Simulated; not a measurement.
# PdMn, r2SCAN0: a self-consistent calculation at fixed positions

Program: an electronic-structure code (development build), plane waves with its own PAW datasets. The cell matches entry 1522069 of the Crystallography Open Database, at 1.015 times its volume per atom.

## Input

Lengths are in Å, energies in eV and positions fractional. Keys for the starting density, mixing and convergence are left out.

```yaml
crystal:
  lattice:
    - [2.746194, 0.0, 0.0]
    - [0.0, 2.746194, 0.0]
    - [0.0, 0.0, 2.746194]
  atoms:
    - { symbol: Pd, position: [0.5, 0.5, 0.5], spin: 1.0 }
    - { symbol: Mn, position: [0.0, 0.0, 0.0], spin: -4.5 }
kpoints:
  mp_grid: { grid: [4, 4, 4], shift: [0, 0, 0] }
magnetization:
  spin_polarized: true
scf:
  occupations: { method: fermi_dirac }
hamiltonian:
  pseudopotentials: { kind: paw }
  xc: r2scan0
basis:
  ecutwfc: 500
```

## Result

The hybrid ran on the mesh above. Its free energy and density were then corrected to a 7×7×7 mesh, by adding the change that an r2SCAN run showed between the two meshes.

- Free energy: -10885.6915 eV per cell, -5442.8457 eV per atom (its zero depends on the PAW datasets)
- Valence electrons: 33
- k-points at the start of the run: 10
- Spin: collinear
- Total spin moment of the cell: about -5.2 μB

Electrons near each atom are the smooth valence density's integral over a sphere (radii in Å: Pd 1.40, Mn 1.40). The spheres may overlap, only waves up to 11 Å⁻¹ are summed, and the values aren't ionic charges. The spin moments are the program's own, from other spheres that don't overlap.

| Atom | Electrons | Spin moment, μB |
|---|---|---|
| Pd 1 | 18.40 | -0.64 |
| Mn 2 | 15.63 | -3.98 |

Long-wave Fourier components of the smooth valence density, as its integral over the cell times exp(-iG·r), in electrons:

| h k l | d, Å | Re | Im |
|---|---|---|---|
| 0 0 1 | 2.746 | -0.97 | 0.00 |
| 0 1 0 | 2.746 | -0.97 | 0.00 |
| 1 0 0 | 2.746 | -0.97 | 0.00 |
| 0 1 1 | 1.942 | 14.3 | 0.00 |
| 0 1 -1 | 1.942 | 14.3 | 0.00 |
| 1 0 1 | 1.942 | 14.3 | 0.00 |
| 1 0 -1 | 1.942 | 14.3 | 0.00 |
| 1 1 0 | 1.942 | 14.3 | 0.00 |
| 1 -1 0 | 1.942 | 14.3 | 0.00 |
| 1 1 1 | 1.585 | 0.94 | 0.00 |
| 1 1 -1 | 1.585 | 0.94 | 0.00 |
| 1 -1 1 | 1.585 | 0.94 | 0.00 |
| 1 -1 -1 | 1.585 | 0.94 | 0.00 |
| 0 0 2 | 1.373 | 7.82 | 0.00 |

This state isn't known to be the ground state.
